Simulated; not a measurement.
# YNaS2, revPBE: a self-consistent calculation at fixed positions

Program: an electronic-structure code (development build), plane waves with its own PAW datasets. The cell is strained, with displaced atoms. It was generated, and needn't be a real material.

## Input

Lengths are in Å, energies in eV and positions fractional. Keys for the starting density, mixing and convergence are left out.

```yaml
crystal:
  lattice:
    - [4.010786, -0.019644, -0.013508]
    - [-2.022405, 3.505985, 0.151807]
    - [-2.033651, 1.45528, 7.018539]
  atoms:
    - { symbol: "Y", position: [0.474266, 0.51847, 0.492957] }
    - { symbol: Na, position: [0.04199, 0.017193, 0.010948] }
    - { symbol: S, position: [0.23573, 0.757265, 0.721707] }
    - { symbol: S, position: [0.754728, 0.256665, 0.258588] }
kpoints:
  mp_grid: { grid: [5, 5, 3], shift: [0.0, 0.5, 0.0] }
magnetization:
  spin_polarized: false
scf:
  occupations: { method: fermi_dirac }
  lower_state_search: "off"
hamiltonian:
  pseudopotentials: { kind: paw }
  xc: revpbe
basis:
  ecutwfc: 420
```

## Result

- Free energy: -7158.3079 eV per cell, -1789.5770 eV per atom (its zero depends on the PAW datasets)
- Energy extrapolated to zero smearing: -7158.3079 eV per cell
- Valence electrons: 32
- k-points at the start of the run: 38
- Spin: not polarised

Electrons near each atom are the smooth valence density's integral over a sphere (radii in Å: Y 1.40, Na 1.40, S 1.32). The spheres may overlap, only waves up to 11 Å⁻¹ are summed, and the values aren't ionic charges.

| Atom | Electrons |
|---|---|
| Y 1 | 8.75 |
| Na 2 | 8.22 |
| S 3 | 5.36 |
| S 4 | 5.38 |

Long-wave Fourier components of the smooth valence density, as its integral over the cell times exp(-iG·r), in electrons:

| h k l | d, Å | Re | Im |
|---|---|---|---|
| 0 0 1 | 6.946 | -2.12 | -1.04 |
| 0 0 2 | 3.473 | 6.48 | -1.25 |
| 1 -1 -1 | 3.469 | 1.50 | -2.02 |
| 1 0 0 | 3.436 | 1.26 | -2.78 |
| 0 1 0 | 3.395 | 1.10 | -0.07 |
| 0 1 1 | 3.391 | 6.23 | -1.79 |
| 1 -1 0 | 3.265 | 6.12 | 0.05 |
| 1 0 -1 | 3.252 | 6.24 | -0.46 |
| 1 -1 -2 | 2.964 | 16.9 | 0.57 |
| 1 0 1 | 2.932 | 16.3 | -0.65 |
| 0 1 -1 | 2.795 | 15.8 | -1.50 |
| 0 1 2 | 2.789 | 2.57 | -1.34 |
| 1 0 -2 | 2.618 | 2.55 | -1.21 |
| 1 -1 1 | 2.617 | 2.68 | -2.71 |

This state isn't known to be the ground state.
